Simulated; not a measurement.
# Mn2O4, HSE06: a self-consistent calculation at fixed positions

Program: an electronic-structure code (development build), plane waves with its own PAW datasets. The cell is strained, with displaced atoms. It was generated, and needn't be a real material.

## Input

Lengths are in Å, energies in eV and positions fractional. Keys for the starting density, mixing and convergence are left out.

```yaml
crystal:
  lattice:
    - [4.535264, 0.020342, -0.007904]
    - [0.020342, 4.518929, 0.000128]
    - [-0.005157, 8.4e-05, 2.961521]
  atoms:
    - { symbol: Mn, position: [0.990683, 0.980351, 0.984874], spin: 4.5 }
    - { symbol: Mn, position: [0.533007, 0.508048, 0.477943], spin: 4.5 }
    - { symbol: O, position: [0.304627, 0.277295, 0.060694] }
    - { symbol: O, position: [0.241161, 0.745614, 0.546003] }
    - { symbol: O, position: [0.683699, 0.684637, 0.046014] }
    - { symbol: O, position: [0.801701, 0.230631, 0.404329] }
kpoints:
  mp_grid: { grid: [4, 4, 6], shift: [0, 0, 0] }
magnetization:
  spin_polarized: true
scf:
  occupations: { method: fermi_dirac }
hamiltonian:
  pseudopotentials: { kind: paw }
  xc: hse06
basis:
  ecutwfc: 420
```

## Result

- Free energy: -10061.5635 eV per cell, -1676.9273 eV per atom (its zero depends on the PAW datasets)
- Energy extrapolated to zero smearing: -10061.5630 eV per cell
- Valence electrons: 54
- k-points at the start of the run: 52
- Spin: collinear
- Total spin moment of the cell: about 0.0 μB

Electrons near each atom are the smooth valence density's integral over a sphere (radii in Å: Mn 1.40, O 0.95). The spheres may overlap, only waves up to 11 Å⁻¹ are summed, and the values aren't ionic charges. The spin moments are the program's own, from other spheres that don't overlap.

| Atom | Electrons | Spin moment, μB |
|---|---|---|
| Mn 1 | 14.74 | 3.23 |
| Mn 2 | 16.74 | -2.14 |
| O 3 | 5.51 | -0.71 |
| O 4 | 5.77 | -0.14 |
| O 5 | 5.88 | -0.03 |
| O 6 | 5.79 | -0.13 |

Long-wave Fourier components of the smooth valence density, as its integral over the cell times exp(-iG·r), in electrons:

| h k l | d, Å | Re | Im |
|---|---|---|---|
| 1 0 0 | 4.535 | -1.66 | 2.88 |
| 0 1 0 | 4.519 | -2.59 | 1.90 |
| 1 1 0 | 3.216 | 22.7 | -2.57 |
| 1 -1 0 | 3.187 | 21.0 | -1.15 |
| 0 0 1 | 2.962 | 0.36 | -4.62 |
| 1 0 -1 | 2.484 | 10.6 | -2.77 |
| 0 1 1 | 2.477 | 11.7 | 2.62 |
| 0 1 -1 | 2.477 | 19.0 | -2.32 |
| 1 0 1 | 2.476 | 16.8 | 1.88 |
| 2 0 0 | 2.268 | 4.56 | -1.03 |
| 0 2 0 | 2.259 | 3.77 | -1.30 |
| 1 1 -1 | 2.181 | -9.56 | 2.36 |
| 1 1 1 | 2.176 | -11.6 | 3.32 |
| 1 -1 -1 | 2.172 | 11.7 | 0.86 |

This state isn't known to be the ground state.
